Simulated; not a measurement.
# Th4Ag8, PBEsol: a self-consistent calculation at fixed positions

Program: an electronic-structure code (development build), plane waves with its own PAW datasets. The cell is strained, with displaced atoms. It was generated, and needn't be a real material.

## Input

Lengths are in Å, energies in eV and positions fractional. Keys for the starting density, mixing and convergence are left out.

```yaml
crystal:
  lattice:
    - [7.20975, 4.05946, 0.007297]
    - [-2.507162, 4.239442, -0.013257]
    - [0.014252, -0.013001, 6.784407]
  atoms:
    - { symbol: Th, position: [0.000848, 0.000511, 0.002932] }
    - { symbol: Th, position: [0.004201, 0.00609, 0.496565] }
    - { symbol: Th, position: [0.494902, 0.49909, 0.999885] }
    - { symbol: Th, position: [0.497767, 0.498801, 0.498275] }
    - { symbol: Ag, position: [0.165878, 0.504923, 0.248653] }
    - { symbol: Ag, position: [0.159104, 0.482811, 0.749984] }
    - { symbol: Ag, position: [0.667686, 0.003749, 0.241817] }
    - { symbol: Ag, position: [0.669462, 0.008331, 0.756565] }
    - { symbol: Ag, position: [0.332316, 0.011281, 0.259386] }
    - { symbol: Ag, position: [0.338656, 0.997719, 0.754587] }
    - { symbol: Ag, position: [0.837762, 0.506259, 0.256726] }
    - { symbol: Ag, position: [0.820462, 0.495606, 0.747675] }
kpoints:
  mp_grid: { grid: [2, 4, 3], shift: [0.0, 0.0, 0.5] }
magnetization:
  spin_polarized: false
scf:
  occupations: { method: fermi_dirac }
  lower_state_search: "off"
hamiltonian:
  pseudopotentials: { kind: paw }
  xc: pbesol
basis:
  ecutwfc: 420
```

## Result

- Free energy: -112404.6306 eV per cell, -9367.0526 eV per atom (its zero depends on the PAW datasets)
- Energy extrapolated to zero smearing: -112404.5117 eV per cell
- Valence electrons: 200
- k-points at the start of the run: 14
- Spin: not polarised

Electrons near each atom are the smooth valence density's integral over a sphere (radii in Å: Th 1.40, Ag 1.40). The spheres may overlap, only waves up to 11 Å⁻¹ are summed, and the values aren't ionic charges.

| Atom | Electrons |
|---|---|
| Th 1 | 8.51 |
| Th 2 | 8.52 |
| Th 3 | 8.51 |
| Th 4 | 8.51 |
| Ag 5 | 18.18 |
| Ag 6 | 18.15 |
| Ag 7 | 18.15 |
| Ag 8 | 18.17 |
| Ag 9 | 18.17 |
| Ag 10 | 18.16 |
| Ag 11 | 18.16 |
| Ag 12 | 18.16 |

Long-wave Fourier components of the smooth valence density, as the integral over the cell of the density times exp(-iG·r), in electrons:

| h k l | d, Å | Re | Im |
|---|---|---|---|
| 1 0 0 | 8.272 | -0.09 | 0.58 |
| 0 0 1 | 6.784 | 0.25 | -0.43 |
| 1 0 1 | 5.250 | -2.56 | -0.77 |
| 1 0 -1 | 5.242 | 0.74 | 2.50 |
| 0 1 0 | 4.924 | 0.05 | -3.61 |
| 1 -1 0 | 4.271 | -34.2 | -0.62 |
| 1 1 0 | 4.192 | -36.0 | -0.05 |
| 2 0 0 | 4.136 | -35.1 | -0.80 |
| 0 1 -1 | 3.995 | -0.57 | 0.31 |
| 0 1 1 | 3.975 | 3.88 | 0.14 |
| 1 -1 1 | 3.624 | -1.33 | 2.04 |
| 1 -1 -1 | 3.606 | 0.88 | 2.71 |
| 1 1 -1 | 3.572 | -2.70 | 1.87 |
| 1 1 1 | 3.560 | 2.74 | 3.45 |

This state isn't known to be the ground state.
